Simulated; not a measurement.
# Bi2CO5Ca, revPBE0: a self-consistent calculation at fixed positions

Program: an electronic-structure code (development build), plane waves with its own PAW datasets. The cell is a crystal's, with a point defect. It was generated, and needn't be a real material.

## Input

Lengths are in Å, energies in eV and positions fractional. Keys for the starting density, mixing and convergence are left out.

```yaml
crystal:
  lattice:
    - [-0.021818, 4.069346, -0.111879]
    - [4.058933, -0.021835, -0.078748]
    - [2.157869, 2.221832, -7.646608]
  atoms:
    - { symbol: Bi, position: [0.005984, 0.006078, 0.996847] }
    - { symbol: Bi, position: [0.689893, 0.687598, 0.62945] }
    - { symbol: C, position: [0.340824, 0.33007, 0.325883] }
    - { symbol: O, position: [0.598322, 0.101996, 0.791883] }
    - { symbol: O, position: [0.103512, 0.597112, 0.804032] }
    - { symbol: O, position: [0.583592, 0.30783, 0.390837] }
    - { symbol: O, position: [0.02488, 0.309937, 0.389115] }
    - { symbol: O, position: [0.440184, 0.439398, 0.120164] }
    - { symbol: Ca, position: [0.124603, 0.147882, 0.631565] }
kpoints:
  mp_grid: { grid: [3, 3, 2], shift: [0, 0, 0] }
magnetization:
  spin_polarized: false
scf:
  occupations: { method: fermi_dirac }
hamiltonian:
  pseudopotentials: { kind: paw }
  xc: revpbe0
basis:
  ecutwfc: 420
```

## Result

The hybrid ran on the mesh above. Its free energy and density were then corrected to a 5×5×3 mesh, by adding the change that a revPBE run showed between the two meshes.

- Free energy: -29714.6891 eV per cell, -3301.6321 eV per atom (its zero depends on the PAW datasets)
- Valence electrons: 74
- k-points at the start of the run: 10
- Spin: not polarised

Electrons near each atom are the smooth valence density's integral over a sphere (radii in Å: Bi 1.40, C 1.06, O 0.95, Ca 1.40). The spheres may overlap, only waves up to 11 Å⁻¹ are summed, and the values aren't ionic charges.

| Atom | Electrons |
|---|---|
| Bi 1 | 12.45 |
| Bi 2 | 12.83 |
| C 3 | 5.71 |
| O 4 | 5.68 |
| O 5 | 5.65 |
| O 6 | 6.08 |
| O 7 | 6.15 |
| O 8 | 5.62 |
| Ca 9 | 9.32 |

Long-wave Fourier components of the smooth valence density, as its integral over the cell times exp(-iG·r), in electrons:

| h k l | d, Å | Re | Im |
|---|---|---|---|
| 0 0 1 | 7.539 | -4.76 | 13.0 |
| 1 0 1 | 3.979 | 0.91 | -0.23 |
| 0 1 1 | 3.955 | -2.64 | 11.4 |
| 0 1 0 | 3.880 | 0.27 | -10.5 |
| 1 0 0 | 3.873 | 5.44 | 1.41 |
| 0 0 2 | 3.769 | 0.95 | -3.46 |
| 1 0 2 | 3.247 | 11.1 | 4.30 |
| 0 1 2 | 3.217 | 18.7 | -0.93 |
| 0 1 -1 | 3.099 | 17.5 | -2.50 |
| 1 0 -1 | 3.080 | 8.57 | -8.92 |
| 1 -1 0 | 2.889 | 16.4 | 0.60 |
| 1 1 1 | 2.854 | 15.2 | 2.34 |
| 1 1 2 | 2.728 | -1.63 | -5.35 |
| 1 -1 1 | 2.708 | -1.04 | -2.79 |

This state isn't known to be the ground state.
